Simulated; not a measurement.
# Hg3Sr9O6Ag6Bi6, r2SCAN: a self-consistent calculation at fixed positions

Program: an electronic-structure code (development build), plane waves with its own PAW datasets. The cell is a stack of two films. It was generated, and needn't be a real material.

## Input

Lengths are in Å, energies in eV and positions fractional. Keys for the starting density, mixing and convergence are left out.

```yaml
crystal:
  lattice:
    - [4.428095, -0.009553, 0.001012]
    - [-2.222321, 3.829171, 0.046114]
    - [0.010949, 0.582471, 48.578866]
  atoms:
    - { symbol: Hg, position: [0.868896, 0.094036, 0.120168] }
    - { symbol: Hg, position: [0.457406, 0.486263, 0.016795] }
    - { symbol: Hg, position: [0.130626, 0.752495, 0.222789] }
    - { symbol: Sr, position: [0.856618, 0.116907, 0.279769] }
    - { symbol: Sr, position: [0.479659, 0.467034, 0.171561] }
    - { symbol: Sr, position: [0.124777, 0.744805, 0.067633] }
    - { symbol: O, position: [0.12759, 0.780261, 0.255661] }
    - { symbol: O, position: [0.849514, 0.097504, 0.152594] }
    - { symbol: O, position: [0.460513, 0.468711, 0.048447] }
    - { symbol: O, position: [0.135158, 0.753581, 0.191821] }
    - { symbol: O, position: [0.515269, 0.520533, 0.295584] }
    - { symbol: O, position: [0.841478, 0.12886, 0.088426] }
    - { symbol: Sr, position: [0.581163, 0.544403, 0.452945] }
    - { symbol: Sr, position: [0.621058, 0.562383, 0.679779] }
    - { symbol: Sr, position: [0.618231, 0.538048, 0.908032] }
    - { symbol: Sr, position: [0.613719, 0.534691, 0.339507] }
    - { symbol: Sr, position: [0.594474, 0.53878, 0.566934] }
    - { symbol: Sr, position: [0.606697, 0.541246, 0.794843] }
    - { symbol: Ag, position: [0.925759, 0.205163, 0.508572] }
    - { symbol: Ag, position: [0.95613, 0.211108, 0.734653] }
    - { symbol: Ag, position: [0.940036, 0.179779, 0.963189] }
    - { symbol: Ag, position: [0.264678, 0.864432, 0.395887] }
    - { symbol: Ag, position: [0.260125, 0.865606, 0.62467] }
    - { symbol: Ag, position: [0.293477, 0.882314, 0.849272] }
    - { symbol: Bi, position: [0.916432, 0.196112, 0.398128] }
    - { symbol: Bi, position: [0.935257, 0.21597, 0.624663] }
    - { symbol: Bi, position: [0.947709, 0.221001, 0.850879] }
    - { symbol: Bi, position: [0.270688, 0.863957, 0.51109] }
    - { symbol: Bi, position: [0.256752, 0.864388, 0.73574] }
    - { symbol: Bi, position: [0.279034, 0.870118, 0.962076] }
kpoints:
  mp_grid: { grid: [5, 5, 1], shift: [0.0, 0.5, 0.0] }
magnetization:
  spin_polarized: false
scf:
  occupations: { method: fermi_dirac }
  lower_state_search: "off"
hamiltonian:
  pseudopotentials: { kind: paw }
  xc: r2scan
basis:
  ecutwfc: 500
```

## Result

- Free energy: -196967.7398 eV per cell, -6565.5913 eV per atom (its zero depends on the PAW datasets)
- Energy extrapolated to zero smearing: -196967.5759 eV per cell
- Valence electrons: 390
- k-points at the start of the run: 13
- Spin: not polarised

Electrons near each atom are the smooth valence density's integral over a sphere (radii in Å: Hg 1.40, Sr 1.40, O 0.95, Ag 1.40, Bi 1.40). The spheres may overlap, only waves up to 11 Å⁻¹ are summed, and the values aren't ionic charges.

| Atom | Electrons |
|---|---|
| Hg 1 | 21.22 |
| Hg 2 | 19.87 |
| Hg 3 | 21.36 |
| Sr 4 | 8.00 |
| Sr 5 | 7.98 |
| Sr 6 | 7.97 |
| O 7 | 6.10 |
| O 8 | 6.19 |
| O 9 | 6.27 |
| O 10 | 6.42 |
| O 11 | 5.63 |
| O 12 | 6.25 |
| Sr 13 | 7.94 |
| Sr 14 | 7.95 |
| Sr 15 | 7.94 |
| Sr 16 | 8.15 |
| Sr 17 | 7.93 |
| Sr 18 | 7.93 |
| Ag 19 | 18.39 |
| Ag 20 | 18.40 |
| Ag 21 | 18.37 |
| Ag 22 | 18.39 |
| Ag 23 | 18.39 |
| Ag 24 | 18.39 |
| Bi 25 | 13.14 |
| Bi 26 | 13.15 |
| Bi 27 | 13.14 |
| Bi 28 | 13.14 |
| Bi 29 | 13.14 |
| Bi 30 | 13.10 |

Long-wave Fourier components of the smooth valence density, as its integral over the cell times exp(-iG·r), in electrons:

| h k l | d, Å | Re | Im |
|---|---|---|---|
| 0 0 1 | 48.568 | 11.9 | 6.05 |
| 0 0 2 | 24.284 | 13.0 | -7.96 |
| 0 0 3 | 16.189 | -1.12 | -3.94 |
| 0 0 4 | 12.142 | 5.42 | 15.9 |
| 0 0 5 | 9.714 | 19.2 | -1.90 |
| 0 0 6 | 8.095 | 5.93 | -8.45 |
| 0 0 7 | 6.938 | 6.04 | 27.6 |
| 0 0 8 | 6.071 | 74.9 | 23.2 |
| 0 0 9 | 5.396 | -84.1 | 75.6 |
| 0 0 10 | 4.857 | -3.04 | -47.3 |
| 0 0 11 | 4.415 | -29.4 | -20.9 |
| 0 0 12 | 4.047 | -16.5 | 7.20 |
| 1 -1 0 | 3.839 | -25.4 | 28.5 |
| 1 -1 -1 | 3.831 | 26.5 | 23.6 |

This state isn't known to be the ground state.
